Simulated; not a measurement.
# Li16Ag8In8, a composed functional: a self-consistent calculation at fixed positions

Program: an electronic-structure code (development build), plane waves with its own PAW datasets. The cell is strained, with displaced atoms. It was generated, and needn't be a real material.

## Input

Lengths are in Å, energies in eV and positions fractional. Keys for the starting density, mixing and convergence are left out.

```yaml
crystal:
  lattice:
    - [0.029876, 6.380753, 6.455258]
    - [6.163059, 0.067172, 6.417963]
    - [6.335968, 0.165491, -6.590873]
  atoms:
    - { symbol: Li, position: [0.235767, 0.119306, 0.137285] }
    - { symbol: Li, position: [0.267501, 0.643315, 0.139121] }
    - { symbol: Li, position: [0.772541, 0.096693, 0.184906] }
    - { symbol: Li, position: [0.296347, 0.103508, 0.598615] }
    - { symbol: Li, position: [0.786909, 0.605227, 0.130471] }
    - { symbol: Li, position: [0.24285, 0.605749, 0.575707] }
    - { symbol: Li, position: [0.754408, 0.129345, 0.620586] }
    - { symbol: Li, position: [0.741165, 0.649436, 0.638762] }
    - { symbol: Ag, position: [0.728285, 0.380586, 0.366421] }
    - { symbol: Ag, position: [0.736796, 0.861289, 0.368126] }
    - { symbol: Ag, position: [0.288741, 0.34856, 0.419983] }
    - { symbol: Ag, position: [0.728722, 0.346813, 0.872928] }
    - { symbol: Ag, position: [0.197212, 0.901282, 0.330781] }
    - { symbol: Ag, position: [0.744098, 0.886525, 0.892508] }
    - { symbol: Ag, position: [0.250931, 0.34719, 0.879259] }
    - { symbol: Ag, position: [0.297948, 0.886378, 0.874054] }
    - { symbol: In, position: [0.99268, 0.975004, 0.980881] }
    - { symbol: In, position: [0.999298, 0.51002, 0.012418] }
    - { symbol: In, position: [0.47146, 0.055069, 0.008826] }
    - { symbol: In, position: [0.977538, 0.988586, 0.49034] }
    - { symbol: In, position: [0.481801, 0.519345, 0.988574] }
    - { symbol: In, position: [0.999208, 0.485993, 0.517455] }
    - { symbol: In, position: [0.531903, 0.965525, 0.499183] }
    - { symbol: In, position: [0.549964, 0.505794, 0.533151] }
    - { symbol: Li, position: [0.526604, 0.253831, 0.286401] }
    - { symbol: Li, position: [0.518143, 0.761456, 0.240313] }
    - { symbol: Li, position: [0.998572, 0.227175, 0.217093] }
    - { symbol: Li, position: [0.539923, 0.220303, 0.751771] }
    - { symbol: Li, position: [0.923779, 0.789286, 0.208201] }
    - { symbol: Li, position: [0.46017, 0.782156, 0.718473] }
    - { symbol: Li, position: [0.970697, 0.222362, 0.724561] }
    - { symbol: Li, position: [0.962397, 0.751194, 0.72509] }
kpoints:
  mp_grid: { grid: [3, 3, 3], shift: [0.0, 0.5, 0.0] }
magnetization:
  spin_polarized: false
scf:
  occupations: { method: fermi_dirac }
  lower_state_search: "off"
hamiltonian:
  pseudopotentials: { kind: paw }
  xc:
    exchange: { pbe: { weight: 1.0, kappa: 0.536, mu: 0.1816 } }
    correlation: pbesol
basis:
  ecutwfc: 420
```

## Result

- Free energy: -108340.5455 eV per cell, -3385.6420 eV per atom (its zero depends on the PAW datasets)
- Energy extrapolated to zero smearing: -108340.3905 eV per cell
- Valence electrons: 304
- k-points at the start of the run: 14
- Spin: not polarised

Electrons near each atom are the smooth valence density's integral over a sphere (radii in Å: Li 1.40, Ag 1.40, In 1.40). The spheres may overlap, only waves up to 11 Å⁻¹ are summed, and the values aren't ionic charges.

| Atom | Electrons |
|---|---|
| Li 1 | 2.79 |
| Li 2 | 2.83 |
| Li 3 | 3.05 |
| Li 4 | 2.85 |
| Li 5 | 2.81 |
| Li 6 | 2.79 |
| Li 7 | 2.94 |
| Li 8 | 3.08 |
| Ag 9 | 18.22 |
| Ag 10 | 18.36 |
| Ag 11 | 18.12 |
| Ag 12 | 18.22 |
| Ag 13 | 18.18 |
| Ag 14 | 18.27 |
| Ag 15 | 18.44 |
| Ag 16 | 18.19 |
| In 17 | 11.71 |
| In 18 | 11.53 |
| In 19 | 12.02 |
| In 20 | 11.65 |
| In 21 | 11.54 |
| In 22 | 11.58 |
| In 23 | 11.75 |
| In 24 | 11.65 |
| Li 25 | 2.88 |
| Li 26 | 2.93 |
| Li 27 | 2.88 |
| Li 28 | 3.08 |
| Li 29 | 2.98 |
| Li 30 | 2.86 |
| Li 31 | 2.83 |
| Li 32 | 2.78 |

Long-wave Fourier components of the smooth valence density, as the integral over the cell of the density times exp(-iG·r), in electrons:

| h k l | d, Å | Re | Im |
|---|---|---|---|
| 0 0 1 | 7.576 | 1.25 | 0.18 |
| 1 1 0 | 7.367 | -2.32 | 3.53 |
| 1 0 -1 | 7.317 | -3.57 | -0.88 |
| 0 1 0 | 7.257 | 11.5 | -5.09 |
| 1 1 -1 | 6.502 | 0.74 | 4.22 |
| 1 0 0 | 6.426 | -9.57 | 9.62 |
| 0 1 1 | 6.245 | 14.1 | -4.93 |
| 0 1 -1 | 4.604 | -0.26 | 6.74 |
| 1 0 -2 | 4.565 | 1.06 | 6.88 |
| 1 1 1 | 4.562 | 0.02 | -4.01 |
| 2 1 -1 | 4.538 | 0.71 | 16.3 |
| 1 2 0 | 4.445 | 1.55 | -0.14 |
| 1 -1 -1 | 4.399 | 0.21 | 4.86 |
| 1 1 -2 | 3.961 | -13.0 | 10.9 |

This state isn't known to be the ground state.
